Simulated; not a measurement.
# Si2Ni2Nb, PBE: a self-consistent calculation at fixed positions

Program: an electronic-structure code (development build), plane waves with its own PAW datasets. The cell is a known structure type with other elements put in, then strained and with its atoms displaced. It was generated, and needn't be a real material.

## Input

Lengths are in Å, energies in eV and positions fractional. Keys for the starting density, mixing and convergence are left out.

```yaml
crystal:
  lattice:
    - [0.026119, 3.857841, 0.03002]
    - [3.871023, 0.026119, -0.014786]
    - [1.965632, 1.907341, -4.542253]
  atoms:
    - { symbol: Si, position: [0.341243, 0.417517, 0.288639] }
    - { symbol: Si, position: [0.621746, 0.592948, 0.753968] }
    - { symbol: Ni, position: [0.735984, 0.229041, 0.488348], spin: 2, spin_axis: [0.29515, 0.6784, -0.6728] }
    - { symbol: Ni, position: [0.27927, 0.853764, 0.462726], spin: 2, spin_axis: [-0.38824, 0.14842, 0.90953] }
    - { symbol: Nb, position: [0.052301, 0.985312, 0.988166], spin: 1, spin_axis: [0.29515, 0.6784, -0.6728] }
kpoints:
  mp_grid: { grid: [5, 5, 4], shift: [0.5, 0.0, 0.0] }
magnetization:
  noncollinear: true
  spin_orbit: false
scf:
  occupations: { method: cold, width: 0.0132 }
hamiltonian:
  pseudopotentials: { kind: paw }
  xc: pbe
basis:
  ecutwfc: 420
```

## Result

- Free energy: -17504.9672 eV per cell, -3500.9934 eV per atom (its zero depends on the PAW datasets)
- Energy extrapolated to zero smearing: -17504.9672 eV per cell
- Valence electrons: 57
- k-points at the start of the run: 51
- Spin: spinor wavefunctions
- Total spin moment of the cell: about (0.0, 0.2, -0.1) μB

Electrons near each atom are the smooth valence density's integral over a sphere (radii in Å: Si 1.40, Ni 1.38, Nb 1.40). The spheres may overlap, only waves up to 11 Å⁻¹ are summed, and the values aren't ionic charges. The spin moments are the program's own, under a smooth weight round each atom that overlaps its neighbours', so an atom can show some of a neighbour's spin and they needn't add up to the total.

| Atom | Electrons | Spin moment (x, y, z), μB |
|---|---|---|
| Si 1 | 4.47 | 0.00, 0.00, 0.00 |
| Si 2 | 3.72 | 0.00, 0.00, 0.00 |
| Ni 3 | 18.42 | 0.01, 0.03, -0.01 |
| Ni 4 | 18.44 | 0.01, 0.03, -0.01 |
| Nb 5 | 11.10 | 0.01, 0.08, -0.03 |

Long-wave Fourier components of the smooth valence density, as its integral over the cell times exp(-iG·r), in electrons:

| h k l | d, Å | Re | Im |
|---|---|---|---|
| 0 0 1 | 4.549 | -22.2 | -4.09 |
| 0 1 1 | 3.572 | -2.47 | 2.57 |
| 1 0 0 | 3.571 | 1.50 | -2.69 |
| 0 1 0 | 3.552 | 16.0 | -2.06 |
| 1 0 1 | 3.532 | 7.04 | -1.82 |
| 1 1 1 | 2.751 | -15.7 | 2.57 |
| 1 -1 0 | 2.714 | -17.7 | -7.56 |
| 1 0 -1 | 2.402 | 10.4 | -2.82 |
| 0 1 2 | 2.396 | 11.1 | 1.21 |
| 0 1 -1 | 2.378 | -4.52 | 4.53 |
| 1 0 2 | 2.366 | 6.03 | -0.81 |
| 1 1 0 | 2.360 | 24.3 | -7.34 |
| 1 1 2 | 2.348 | 26.6 | -0.43 |
| 1 -1 -1 | 2.348 | 27.1 | -1.01 |

This state isn't known to be the ground state.
